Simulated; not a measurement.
# BrRb, a composed functional: a self-consistent calculation at fixed positions

Program: an electronic-structure code (development build), plane waves with its own PAW datasets. The cell is a known structure type with other elements put in, at an estimated volume. It was generated, and needn't be a real material.

## Input

Lengths are in Å, energies in eV and positions fractional. Keys for the starting density, mixing and convergence are left out.

```yaml
crystal:
  lattice:
    - [0.0, 3.391289, 3.391289]
    - [3.391289, 0.0, 3.391289]
    - [3.391289, 3.391289, 0.0]
  atoms:
    - { symbol: Br, position: [0.5, 0.5, 0.5] }
    - { symbol: Rb, position: [0.0, 0.0, 0.0] }
kpoints:
  mp_grid: { grid: [5, 5, 5], shift: [0.0, 0.0, 0.0] }
magnetization:
  spin_polarized: false
scf:
  occupations: { method: fermi_dirac }
  lower_state_search: "off"
hamiltonian:
  pseudopotentials: { kind: paw }
  xc: { exchange: r2scan, correlation: pbe }
basis:
  ecutwfc: 500
```

## Result

- Free energy: -6074.1244 eV per cell, -3037.0622 eV per atom (its zero depends on the PAW datasets)
- Energy extrapolated to zero smearing: -6074.1244 eV per cell
- Valence electrons: 16
- k-points at the start of the run: 10
- Spin: not polarised

Electrons near each atom are the smooth valence density's integral over a sphere (radii in Å: Br 1.40, Rb 1.40). The spheres may overlap, only waves up to 11 Å⁻¹ are summed, and the values aren't ionic charges.

| Atom | Electrons |
|---|---|
| Br 1 | 6.16 |
| Rb 2 | 7.48 |

Long-wave Fourier components of the smooth valence density, as its integral over the cell times exp(-iG·r), in electrons:

| h k l | d, Å | Re | Im |
|---|---|---|---|
| 1 1 1 | 3.916 | 1.18 | 0.00 |
| 0 1 0 | 3.916 | 1.18 | 0.00 |
| 1 0 0 | 3.916 | 1.18 | 0.00 |
| 0 0 1 | 3.916 | 1.18 | 0.00 |
| 0 1 1 | 3.391 | 8.43 | 0.00 |
| 1 0 1 | 3.391 | 8.43 | 0.00 |
| 1 1 0 | 3.391 | 8.43 | 0.00 |
| 1 1 2 | 2.398 | 4.53 | 0.00 |
| 1 2 1 | 2.398 | 4.53 | 0.00 |
| 1 -1 0 | 2.398 | 4.53 | 0.00 |
| 2 1 1 | 2.398 | 4.53 | 0.00 |
| 0 1 -1 | 2.398 | 4.53 | 0.00 |
| 1 0 -1 | 2.398 | 4.53 | 0.00 |
| 2 2 1 | 2.045 | 1.18 | 0.00 |

This state isn't known to be the ground state.
